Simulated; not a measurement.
# In3Y3Pt3, a composed functional: a self-consistent calculation at fixed positions

Program: an electronic-structure code (development build), plane waves with its own PAW datasets. The cell is a known structure type with other elements put in, then strained and with its atoms displaced. It was generated, and needn't be a real material.

## Input

Lengths are in Å, energies in eV and positions fractional. Keys for the starting density, mixing and convergence are left out.

```yaml
crystal:
  lattice:
    - [3.718872, 6.452374, 0.035994]
    - [-3.805908, 6.502624, 0.018278]
    - [0.008998, 0.015915, 3.823673]
  atoms:
    - { symbol: In, position: [0.248117, 0.744231, 0.038371] }
    - { symbol: In, position: [0.760775, 0.992808, 0.022204] }
    - { symbol: In, position: [0.988201, 0.26022, 0.999213] }
    - { symbol: "Y", position: [0.60046, 0.407738, 0.47994] }
    - { symbol: "Y", position: [0.433984, 0.986413, 0.515655] }
    - { symbol: "Y", position: [0.007856, 0.590531, 0.524385] }
    - { symbol: Pt, position: [0.345557, 0.344512, 0.998178] }
    - { symbol: Pt, position: [0.685649, 0.669692, 0.977581] }
    - { symbol: Pt, position: [0.992483, 0.00507, 0.497465] }
kpoints:
  mp_grid: { grid: [2, 2, 3], shift: [0, 0, 0] }
magnetization:
  spin_polarized: false
scf:
  occupations: { method: gaussian, width: 0.109 }
hamiltonian:
  pseudopotentials: { kind: paw }
  xc: { exchange: pbesol, correlation: pbesol, exx: { coeff: 0.275 } }
basis:
  ecutwfc: 420
```

## Result

The hybrid ran on the mesh above. Its free energy and density were then corrected to a 3×3×5 mesh, by adding the change that a PBEsol run showed between the two meshes.

- Free energy: -65383.7823 eV per cell, -7264.8647 eV per atom (its zero depends on the PAW datasets)
- Valence electrons: 126
- k-points at the start of the run: 8
- Spin: not polarised

Electrons near each atom are the smooth valence density's integral over a sphere (radii in Å: In 1.40, Y 1.40, Pt 1.40). The spheres may overlap, only waves up to 11 Å⁻¹ are summed, and the values aren't ionic charges.

| Atom | Electrons |
|---|---|
| In 1 | 11.69 |
| In 2 | 11.78 |
| In 3 | 11.67 |
| Y 4 | 8.89 |
| Y 5 | 8.84 |
| Y 6 | 8.91 |
| Pt 7 | 17.12 |
| Pt 8 | 17.18 |
| Pt 9 | 17.29 |

Long-wave Fourier components of the smooth valence density, as the integral over the cell of the density times exp(-iG·r), in electrons:

| h k l | d, Å | Re | Im |
|---|---|---|---|
| 0 1 0 | 6.545 | 3.29 | 1.45 |
| 1 1 0 | 6.477 | 5.70 | 3.52 |
| 1 0 0 | 6.469 | 6.32 | 4.34 |
| 0 0 1 | 3.824 | 20.3 | -0.75 |
| 1 2 0 | 3.767 | 19.9 | 0.36 |
| 1 -1 0 | 3.762 | 20.1 | 6.24 |
| 2 1 0 | 3.724 | 24.1 | -9.12 |
| 1 1 1 | 3.305 | -9.15 | -3.60 |
| 1 0 1 | 3.304 | -11.8 | 0.37 |
| 0 1 1 | 3.301 | -13.3 | -1.18 |
| 0 1 -1 | 3.301 | -12.8 | 2.30 |
| 1 1 -1 | 3.281 | -13.5 | 6.82 |
| 1 0 -1 | 3.280 | -8.68 | 0.45 |
| 0 2 0 | 3.272 | 3.28 | 2.45 |

This state isn't known to be the ground state.
